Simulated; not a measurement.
# Zn6Ag8, PBE: a self-consistent calculation at fixed positions

Program: an electronic-structure code (development build), plane waves with its own PAW datasets. The system is an isolated atom, molecule or cluster in a periodic box.

## Input

Lengths are in Å, energies in eV and positions fractional. Keys for the starting density, mixing and convergence are left out.

```yaml
crystal:
  lattice:
    - [13.00838, 0.0, 0.0]
    - [0.0, 12.616851, 0.0]
    - [0.0, 0.0, 13.589927]
  atoms:
    - { symbol: Zn, position: [0.473237289, 0.499623078, 0.521437224] }
    - { symbol: Ag, position: [0.386769484, 0.316172411, 0.556301359] }
    - { symbol: Ag, position: [0.562632283, 0.683827589, 0.487806705] }
    - { symbol: Ag, position: [0.639976465, 0.520591352, 0.632445991] }
    - { symbol: Zn, position: [0.438527002, 0.325211882, 0.36718415] }
    - { symbol: Zn, position: [0.551258391, 0.333699294, 0.667100079] }
    - { symbol: Ag, position: [0.419002268, 0.486388078, 0.706466398] }
    - { symbol: Ag, position: [0.605195781, 0.343720167, 0.482994803] }
    - { symbol: Ag, position: [0.306656181, 0.479187902, 0.408849945] }
    - { symbol: Zn, position: [0.693343819, 0.53202982, 0.447946279] }
    - { symbol: Ag, position: [0.528018537, 0.510131698, 0.332287419] }
    - { symbol: Zn, position: [0.398387514, 0.666372205, 0.375883365] }
    - { symbol: Ag, position: [0.343956447, 0.653827287, 0.561187996] }
    - { symbol: Zn, position: [0.660169315, 0.354474414, 0.293533602] }
kpoints:
  mp_grid: { grid: [1, 1, 1], shift: [0.0, 0.0, 0.0] }
magnetization:
  spin_polarized: false
scf:
  occupations: { method: gaussian, width: 0.1776 }
  lower_state_search: "off"
hamiltonian:
  pseudopotentials: { kind: paw }
  xc: pbe
basis:
  ecutwfc: 420
```

## Result

- Free energy: -80628.0115 eV per cell, -5759.1437 eV per atom (its zero depends on the PAW datasets)
- Energy extrapolated to zero smearing: -80628.0086 eV per cell
- Valence electrons: 224
- k-points at the start of the run: 1
- Spin: not polarised

Electrons near each atom are the smooth valence density's integral over a sphere (radii in Å: Zn 1.40, Ag 1.40). The spheres may overlap, only waves up to 11 Å⁻¹ are summed, and the values aren't ionic charges.

| Atom | Electrons |
|---|---|
| Zn 1 | 11.42 |
| Ag 2 | 18.01 |
| Ag 3 | 18.01 |
| Ag 4 | 18.00 |
| Zn 5 | 11.09 |
| Zn 6 | 11.08 |
| Ag 7 | 17.93 |
| Ag 8 | 18.10 |
| Ag 9 | 17.98 |
| Zn 10 | 11.11 |
| Ag 11 | 18.09 |
| Zn 12 | 11.06 |
| Ag 13 | 17.93 |
| Zn 14 | 10.91 |

Long-wave Fourier components of the smooth valence density, as its integral over the cell times exp(-iG·r), in electrons:

| h k l | d, Å | Re | Im |
|---|---|---|---|
| 0 0 1 | 13.590 | -162 | -4.87 |
| 1 0 0 | 13.008 | -162 | -6.66 |
| 0 1 0 | 12.617 | -157 | -17.9 |
| 1 0 1 | 9.397 | 120 | 7.80 |
| 1 0 -1 | 9.397 | 110 | 7.75 |
| 0 1 1 | 9.246 | 108 | 7.28 |
| 0 1 -1 | 9.246 | 110 | 3.78 |
| 1 1 0 | 9.057 | 121 | 17.3 |
| 1 -1 0 | 9.057 | 101 | -13.3 |
| 1 1 1 | 7.537 | -83.7 | -11.6 |
| 1 1 -1 | 7.537 | -73.0 | -4.80 |
| 1 -1 1 | 7.537 | -67.9 | 11.1 |
| 1 -1 -1 | 7.537 | -73.3 | -3.61 |
| 0 0 2 | 6.795 | 45.4 | 9.34 |

This state isn't known to be the ground state.
